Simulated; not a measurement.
# TlCs2F5Bi, RPBE: a self-consistent calculation at fixed positions

Program: an electronic-structure code (development build), plane waves with its own PAW datasets. The cell is a crystal's, with a point defect. It was generated, and needn't be a real material.

## Input

Lengths are in Å, energies in eV and positions fractional. Keys for the starting density, mixing and convergence are left out.

```yaml
crystal:
  lattice:
    - [0.025505, 4.775083, 4.720215]
    - [4.750833, 0.030676, 4.715043]
    - [4.805801, 4.82488, -0.024291]
  atoms:
    - { symbol: Tl, position: [0.509943, 0.489646, 0.517081] }
    - { symbol: Cs, position: [0.27502, 0.262803, 0.251062] }
    - { symbol: Cs, position: [0.736758, 0.733873, 0.757281] }
    - { symbol: F, position: [0.801486, 0.220794, 0.21129] }
    - { symbol: F, position: [0.187525, 0.774631, 0.283845] }
    - { symbol: F, position: [0.7591, 0.216582, 0.801577] }
    - { symbol: F, position: [0.191979, 0.246053, 0.783158] }
    - { symbol: F, position: [0.784486, 0.757773, 0.208772] }
    - { symbol: Bi, position: [0.96852, 0.980082, 0.00582] }
kpoints:
  mp_grid: { grid: [4, 4, 3], shift: [0.0, 0.0, 0.0] }
magnetization:
  spin_polarized: false
scf:
  occupations: { method: tetrahedron }
  lower_state_search: "off"
hamiltonian:
  pseudopotentials: { kind: paw }
  xc: rpbe
basis:
  ecutwfc: 420
```

## Result

- Free energy: -39287.9650 eV per cell, -4365.3294 eV per atom (its zero depends on the PAW datasets)
- Valence electrons: 81
- k-points at the start of the run: 26
- Spin: not polarised

Electrons near each atom are the smooth valence density's integral over a sphere (radii in Å: Tl 1.40, Cs 1.40, F 0.96, Bi 1.40). The spheres may overlap, only waves up to 11 Å⁻¹ are summed, and the values aren't ionic charges.

| Atom | Electrons |
|---|---|
| Tl 1 | 11.19 |
| Cs 2 | 6.71 |
| Cs 3 | 6.71 |
| F 4 | 6.69 |
| F 5 | 6.67 |
| F 6 | 6.77 |
| F 7 | 6.69 |
| F 8 | 6.80 |
| Bi 9 | 13.11 |

Long-wave Fourier components of the smooth valence density, as its integral over the cell times exp(-iG·r), in electrons:

| h k l | d, Å | Re | Im |
|---|---|---|---|
| 0 0 1 | 5.546 | 7.03 | -5.75 |
| 1 1 1 | 5.508 | 6.51 | -2.41 |
| 1 0 0 | 5.469 | 8.53 | 9.74 |
| 0 1 0 | 5.461 | 4.25 | -5.56 |
| 1 0 1 | 4.784 | 16.6 | 2.76 |
| 0 1 1 | 4.765 | 28.9 | -4.84 |
| 1 1 0 | 4.730 | 16.5 | 4.59 |
| 1 1 2 | 3.405 | 18.6 | 3.19 |
| 0 1 -1 | 3.370 | 7.47 | -0.21 |
| 1 0 -1 | 3.367 | 18.9 | 9.71 |
| 2 1 1 | 3.357 | 6.45 | -2.05 |
| 1 -1 0 | 3.348 | 19.1 | 1.49 |
| 1 2 1 | 3.346 | 17.1 | -0.15 |
| 1 0 2 | 2.899 | 1.03 | -0.90 |

This state isn't known to be the ground state.
